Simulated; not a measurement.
# EuRhAl4Si2Mg2Cs2O2, PBE: a self-consistent calculation at fixed positions

Program: an electronic-structure code (development build), plane waves with its own PAW datasets. The cell is a stack of two films. It was generated, and needn't be a real material.

## Input

Lengths are in Å, energies in eV and positions fractional. Keys for the starting density, mixing and convergence are left out.

```yaml
crystal:
  lattice:
    - [4.498196, -0.042272, 0.031027]
    - [-0.077712, 7.943038, -0.005057]
    - [0.066407, -0.005888, 9.611026]
  atoms:
    - { symbol: Eu, position: [0.043485, 0.876446, 0.309251] }
    - { symbol: Rh, position: [0.041056, 0.376387, 0.313062] }
    - { symbol: Al, position: [0.552114, 0.536762, 0.308269] }
    - { symbol: Al, position: [0.045456, 0.526465, 0.112346] }
    - { symbol: Al, position: [0.549458, 0.197763, 0.319307] }
    - { symbol: Al, position: [0.033677, 0.206564, 0.105184] }
    - { symbol: Si, position: [0.528695, 0.728051, 0.097969] }
    - { symbol: Si, position: [0.535768, 1.8e-05, 0.111534] }
    - { symbol: Mg, position: [0.036238, 0.649601, 0.581709] }
    - { symbol: Mg, position: [0.555316, 0.64727, 0.82913] }
    - { symbol: Cs, position: [0.043873, 0.313495, 0.829605] }
    - { symbol: Cs, position: [0.553901, 0.995577, 0.581396] }
    - { symbol: O, position: [0.056054, 0.84738, 0.845515] }
    - { symbol: O, position: [0.558662, 0.441782, 0.565923] }
kpoints:
  mp_grid: { grid: [4, 3, 2], shift: [0.0, 0.5, 0.0] }
magnetization:
  spin_polarized: false
scf:
  occupations: { method: fermi_dirac, width: 0.0262 }
  lower_state_search: "off"
hamiltonian:
  pseudopotentials: { kind: paw }
  xc: pbe
basis:
  ecutwfc: 420
```

## Result

- Free energy: -34902.3894 eV per cell, -2493.0278 eV per atom (its zero depends on the PAW datasets)
- Energy extrapolated to zero smearing: -34902.3604 eV per cell
- Valence electrons: 104
- k-points at the start of the run: 14
- Spin: not polarised

Electrons near each atom are the smooth valence density's integral over a sphere (radii in Å: Eu 1.40, Rh 1.40, Al 1.40, Si 1.40, Mg 1.40, Cs 1.40, O 0.95). The spheres may overlap, only waves up to 11 Å⁻¹ are summed, and the values aren't ionic charges.

| Atom | Electrons |
|---|---|
| Eu 1 | 14.79 |
| Rh 2 | 16.45 |
| Al 3 | 2.06 |
| Al 4 | 2.29 |
| Al 5 | 2.09 |
| Al 6 | 2.17 |
| Si 7 | 3.46 |
| Si 8 | 3.39 |
| Mg 9 | 8.73 |
| Mg 10 | 8.70 |
| Cs 11 | 6.74 |
| Cs 12 | 6.72 |
| O 13 | 5.32 |
| O 14 | 5.34 |

Long-wave Fourier components of the smooth valence density, as its integral over the cell times exp(-iG·r), in electrons:

| h k l | d, Å | Re | Im |
|---|---|---|---|
| 0 0 1 | 9.610 | -13.3 | -11.1 |
| 0 1 0 | 7.942 | -9.35 | 10.4 |
| 0 1 -1 | 6.125 | 12.3 | 5.56 |
| 0 1 1 | 6.119 | -5.06 | -3.83 |
| 0 0 2 | 4.805 | -18.5 | 14.1 |
| 1 0 0 | 4.497 | 21.8 | -4.57 |
| 0 1 -2 | 4.113 | -0.79 | 2.01 |
| 0 1 2 | 4.109 | 1.11 | -0.45 |
| 1 0 1 | 4.095 | -12.2 | -17.9 |
| 1 0 -1 | 4.052 | -0.78 | 18.7 |
| 0 2 0 | 3.971 | -0.48 | 19.2 |
| 1 -1 0 | 3.946 | -1.20 | 0.05 |
| 1 1 0 | 3.882 | -1.24 | -1.73 |
| 0 2 -1 | 3.671 | -30.5 | -1.56 |

This state isn't known to be the ground state.
